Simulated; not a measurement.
# Rb3AuO, PBE: a self-consistent calculation at fixed positions

Program: an electronic-structure code (development build), plane waves with its own PAW datasets. The cell matches entry 1510260 of the Crystallography Open Database, at 1.040 times its volume per atom.

## Input

Lengths are in Å, energies in eV and positions fractional. Keys for the starting density, mixing and convergence are left out.

```yaml
crystal:
  lattice:
    - [5.574332, 0.0, 0.0]
    - [0.0, 5.574332, 0.0]
    - [0.0, 0.0, 5.574332]
  atoms:
    - { symbol: Rb, position: [0.5, 0.5, 0.0] }
    - { symbol: Rb, position: [0.0, 0.5, 0.5] }
    - { symbol: Rb, position: [0.5, 0.0, 0.5] }
    - { symbol: Au, position: [0.0, 0.0, 0.0] }
    - { symbol: O, position: [0.5, 0.5, 0.5] }
kpoints:
  mp_grid: { grid: [3, 3, 3], shift: [0.5, 0.5, 0.5] }
magnetization:
  spin_polarized: false
scf:
  occupations: { method: fermi_dirac }
  lower_state_search: "off"
hamiltonian:
  pseudopotentials: { kind: paw }
  xc: pbe
basis:
  ecutwfc: 420
```

## Result

- Free energy: -23519.7320 eV per cell, -4703.9464 eV per atom (its zero depends on the PAW datasets)
- Energy extrapolated to zero smearing: -23519.7238 eV per cell
- Valence electrons: 52
- k-points at the start of the run: 4
- Spin: not polarised

Electrons near each atom are the smooth valence density's integral over a sphere (radii in Å: Rb 1.40, Au 1.40, O 0.95). The spheres may overlap, only waves up to 11 Å⁻¹ are summed, and the values aren't ionic charges.

| Atom | Electrons |
|---|---|
| Rb 1 | 7.48 |
| Rb 2 | 7.48 |
| Rb 3 | 7.48 |
| Au 4 | 17.74 |
| O 5 | 5.51 |

Long-wave Fourier components of the smooth valence density, as its integral over the cell times exp(-iG·r), in electrons:

| h k l | d, Å | Re | Im |
|---|---|---|---|
| 0 0 1 | 5.574 | 3.63 | 0.00 |
| 0 1 0 | 5.574 | 3.63 | 0.00 |
| 1 0 0 | 5.574 | 3.63 | 0.00 |
| 0 1 1 | 3.942 | 14.3 | 0.00 |
| 0 1 -1 | 3.942 | 14.3 | 0.00 |
| 1 0 1 | 3.942 | 14.3 | 0.00 |
| 1 0 -1 | 3.942 | 14.3 | 0.00 |
| 1 1 0 | 3.942 | 14.3 | 0.00 |
| 1 -1 0 | 3.942 | 14.3 | 0.00 |
| 1 1 1 | 3.218 | 21.4 | 0.00 |
| 1 1 -1 | 3.218 | 21.4 | 0.00 |
| 1 -1 1 | 3.218 | 21.4 | 0.00 |
| 1 -1 -1 | 3.218 | 21.4 | 0.00 |
| 0 0 2 | 2.787 | 26.6 | 0.00 |

This state isn't known to be the ground state.
